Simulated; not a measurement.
# Os2Si4Hf4, r2SCAN: a self-consistent calculation at fixed positions

Program: an electronic-structure code (development build), plane waves with its own PAW datasets. The cell is a known structure type with other elements put in, at an estimated volume. It was generated, and needn't be a real material.

## Input

Lengths are in Å, energies in eV and positions fractional. Keys for the starting density, mixing and convergence are left out.

```yaml
crystal:
  lattice:
    - [6.485054, 0.0, 0.0]
    - [0.0, 6.485054, 0.0]
    - [0.0, 0.0, 4.051122]
  atoms:
    - { symbol: Os, position: [0.0, 0.0, 0.0] }
    - { symbol: Os, position: [0.5, 0.5, 0.0] }
    - { symbol: Si, position: [0.376, 0.876, 0.0] }
    - { symbol: Si, position: [0.124, 0.376, 0.0] }
    - { symbol: Si, position: [0.624, 0.124, 0.0] }
    - { symbol: Si, position: [0.876, 0.624, 0.0] }
    - { symbol: Hf, position: [0.17689, 0.67689, 0.5] }
    - { symbol: Hf, position: [0.32311, 0.17689, 0.5] }
    - { symbol: Hf, position: [0.82311, 0.32311, 0.5] }
    - { symbol: Hf, position: [0.67689, 0.82311, 0.5] }
kpoints:
  mp_grid: { grid: [3, 3, 5], shift: [0.0, 0.0, 0.0] }
magnetization:
  spin_polarized: false
scf:
  occupations: { method: fermi_dirac, width: 0.023 }
  lower_state_search: "off"
hamiltonian:
  pseudopotentials: { kind: paw }
  xc: r2scan
basis:
  ecutwfc: 500
```

## Result

- Free energy: -88291.7198 eV per cell, -8829.1720 eV per atom (its zero depends on the PAW datasets)
- Energy extrapolated to zero smearing: -88291.7130 eV per cell
- Valence electrons: 152
- k-points at the start of the run: 9
- Spin: not polarised

Electrons near each atom are the smooth valence density's integral over a sphere (radii in Å: Os 1.40, Si 1.40, Hf 1.40). The spheres may overlap, only waves up to 11 Å⁻¹ are summed, and the values aren't ionic charges.

| Atom | Electrons |
|---|---|
| Os 1 | 14.85 |
| Os 2 | 14.85 |
| Si 3 | 3.88 |
| Si 4 | 3.88 |
| Si 5 | 3.88 |
| Si 6 | 3.88 |
| Hf 7 | 23.94 |
| Hf 8 | 23.94 |
| Hf 9 | 23.94 |
| Hf 10 | 23.94 |

Long-wave Fourier components of the smooth valence density, as its integral over the cell times exp(-iG·r), in electrons:

| h k l | d, Å | Re | Im |
|---|---|---|---|
| 1 1 0 | 4.586 | 3.42 | 0.00 |
| 1 -1 0 | 4.586 | 3.42 | 0.00 |
| 0 0 1 | 4.051 | -50.6 | 0.00 |
| 0 2 0 | 3.243 | -24.3 | 0.00 |
| 2 0 0 | 3.243 | -24.3 | 0.00 |
| 1 1 1 | 3.036 | 29.9 | 0.00 |
| 1 1 -1 | 3.036 | 29.9 | 0.00 |
| 1 -1 1 | 3.036 | 29.9 | 0.00 |
| 1 -1 -1 | 3.036 | 29.9 | 0.00 |
| 1 2 0 | 2.900 | -45.4 | 0.00 |
| 1 -2 0 | 2.900 | 45.4 | 0.00 |
| 2 1 0 | 2.900 | 45.4 | 0.00 |
| 2 -1 0 | 2.900 | -45.4 | 0.00 |
| 0 2 1 | 2.531 | 51.8 | 0.00 |

This state isn't known to be the ground state.
